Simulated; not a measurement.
# V2Cr2O8, LDA: a self-consistent calculation at fixed positions

Program: an electronic-structure code (development build), plane waves with its own PAW datasets. The cell is a known structure type with other elements put in, at an estimated volume. It was generated, and needn't be a real material.

## Input

Lengths are in Å, energies in eV and positions fractional. Keys for the starting density, mixing and convergence are left out.

```yaml
crystal:
  lattice:
    - [2.80396115, 4.20287477, 0.0]
    - [2.80396115, -4.20287477, 0.0]
    - [0.0, 0.0, -6.26545295]
  atoms:
    - { symbol: V, position: [0.0, 0.0, 0.0] }
    - { symbol: V, position: [0.0, 0.0, 0.5] }
    - { symbol: Cr, position: [0.35, 0.65, 0.75] }
    - { symbol: Cr, position: [0.65, 0.35, 0.25] }
    - { symbol: O, position: [0.239, 0.761, 0.964] }
    - { symbol: O, position: [0.761, 0.239, 0.464] }
    - { symbol: O, position: [0.761, 0.239, 0.036] }
    - { symbol: O, position: [0.239, 0.761, 0.536] }
    - { symbol: O, position: [0.737, 0.799, 0.75] }
    - { symbol: O, position: [0.263, 0.201, 0.25] }
    - { symbol: O, position: [0.799, 0.737, 0.25] }
    - { symbol: O, position: [0.201, 0.263, 0.75] }
kpoints:
  mp_grid: { grid: [4, 4, 3], shift: [0.5, 0.5, 0.0] }
magnetization:
  spin_polarized: false
scf:
  occupations: { method: fermi_dirac, width: 0.1099 }
  lower_state_search: "off"
hamiltonian:
  pseudopotentials: { kind: paw }
  xc: lda
basis:
  ecutwfc: 420
```

## Result

- Free energy: -16811.5263 eV per cell, -1400.9605 eV per atom (its zero depends on the PAW datasets)
- Energy extrapolated to zero smearing: -16811.2779 eV per cell
- Valence electrons: 102
- k-points at the start of the run: 12
- Spin: not polarised

Electrons near each atom are the smooth valence density's integral over a sphere (radii in Å: V 1.40, Cr 1.40, O 0.95). The spheres may overlap, only waves up to 11 Å⁻¹ are summed, and the values aren't ionic charges.

| Atom | Electrons |
|---|---|
| V 1 | 12.53 |
| V 2 | 12.53 |
| Cr 3 | 15.94 |
| Cr 4 | 15.94 |
| O 5 | 5.69 |
| O 6 | 5.69 |
| O 7 | 5.69 |
| O 8 | 5.69 |
| O 9 | 5.66 |
| O 10 | 5.66 |
| O 11 | 5.66 |
| O 12 | 5.66 |

Long-wave Fourier components of the smooth valence density, as its integral over the cell times exp(-iG·r), in electrons:

| h k l | d, Å | Re | Im |
|---|---|---|---|
| 0 1 0 | 4.665 | 11.2 | 0.00 |
| 1 0 0 | 4.665 | 11.2 | 0.00 |
| 1 -1 0 | 4.203 | 11.6 | 0.00 |
| 0 1 1 | 3.742 | -20.8 | 0.00 |
| 0 1 -1 | 3.742 | 20.8 | 0.00 |
| 1 0 1 | 3.742 | 20.8 | 0.00 |
| 1 0 -1 | 3.742 | -20.8 | 0.00 |
| 1 -1 1 | 3.490 | -25.7 | 0.00 |
| 1 -1 -1 | 3.490 | 25.7 | 0.00 |
| 0 0 2 | 3.133 | -4.05 | 0.00 |
| 1 1 0 | 2.804 | 33.5 | 0.00 |
| 0 1 2 | 2.601 | 23.9 | 0.00 |
| 0 1 -2 | 2.601 | 23.9 | 0.00 |
| 1 0 2 | 2.601 | 23.9 | 0.00 |

This state isn't known to be the ground state.
